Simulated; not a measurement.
# HgS4Fe, PBE with spin-orbit coupling: a self-consistent calculation at fixed positions

Program: an electronic-structure code (development build), plane waves with its own PAW datasets. The cell is a known structure type with other elements put in, then strained and with its atoms displaced. It was generated, and needn't be a real material.

## Input

Lengths are in Å, energies in eV and positions fractional. Keys for the starting density, mixing and convergence are left out.

```yaml
crystal:
  lattice:
    - [0.007214, 0.0156, 4.14342]
    - [5.657041, -5.528114, 2.060594]
    - [5.524062, 5.402349, -2.041467]
  atoms:
    - { symbol: Hg, position: [0.999801, 0.010509, 0.983676] }
    - { symbol: S, position: [0.516001, 0.019493, 0.293522] }
    - { symbol: S, position: [0.587538, 0.276173, 0.986041] }
    - { symbol: S, position: [0.202537, 0.990364, 0.713453] }
    - { symbol: S, position: [0.82674, 0.727922, 0.013052] }
    - { symbol: Fe, position: [0.807444, 0.516702, 0.495853] }
kpoints:
  mp_grid: { grid: [5, 3, 3], shift: [0.5, 0.0, 0.0] }
magnetization:
  noncollinear: true
  spin_orbit: true
scf:
  occupations: { method: methfessel_paxton, width: 0.0119 }
hamiltonian:
  pseudopotentials: { kind: paw_fr }
  xc: pbe
basis:
  ecutwfc: 420
```

## Result

- Free energy: -21928.8206 eV per cell, -3654.8034 eV per atom (its zero depends on the PAW datasets)
- Energy extrapolated to zero smearing: -21928.8206 eV per cell
- Valence electrons: 60
- k-points at the start of the run: 23
- Spin: spinor wavefunctions, with every site's spin moment under 0.01 μB

Electrons near each atom are the smooth valence density's integral over a sphere (radii in Å: Hg 1.40, S 1.32, Fe 1.40). The spheres may overlap, only waves up to 11 Å⁻¹ are summed, and the values aren't ionic charges.

| Atom | Electrons |
|---|---|
| Hg 1 | 18.55 |
| S 2 | 4.78 |
| S 3 | 4.94 |
| S 4 | 4.89 |
| S 5 | 4.85 |
| Fe 6 | 14.64 |

Long-wave Fourier components of the smooth valence density, as its integral over the cell times exp(-iG·r), in electrons:

| h k l | d, Å | Re | Im |
|---|---|---|---|
| 0 1 0 | 7.911 | 12.6 | 0.04 |
| 0 0 1 | 7.733 | 11.4 | 1.57 |
| 0 1 1 | 5.589 | 27.2 | -0.31 |
| 0 1 -1 | 5.472 | 26.9 | -4.65 |
| 0 2 0 | 3.955 | 27.4 | -4.90 |
| 1 1 0 | 3.890 | 5.83 | -10.9 |
| 1 0 0 | 3.885 | 15.4 | 13.8 |
| 1 0 -1 | 3.881 | 5.45 | -11.5 |
| 0 0 2 | 3.866 | 27.9 | 3.99 |
| 1 1 -1 | 3.865 | 16.3 | 8.08 |
| 0 2 1 | 3.552 | -7.15 | 2.21 |
| 0 1 2 | 3.503 | -3.65 | 2.98 |
| 0 2 -1 | 3.491 | -4.76 | -0.19 |
| 0 1 -2 | 3.445 | -6.47 | -1.83 |

This state isn't known to be the ground state.
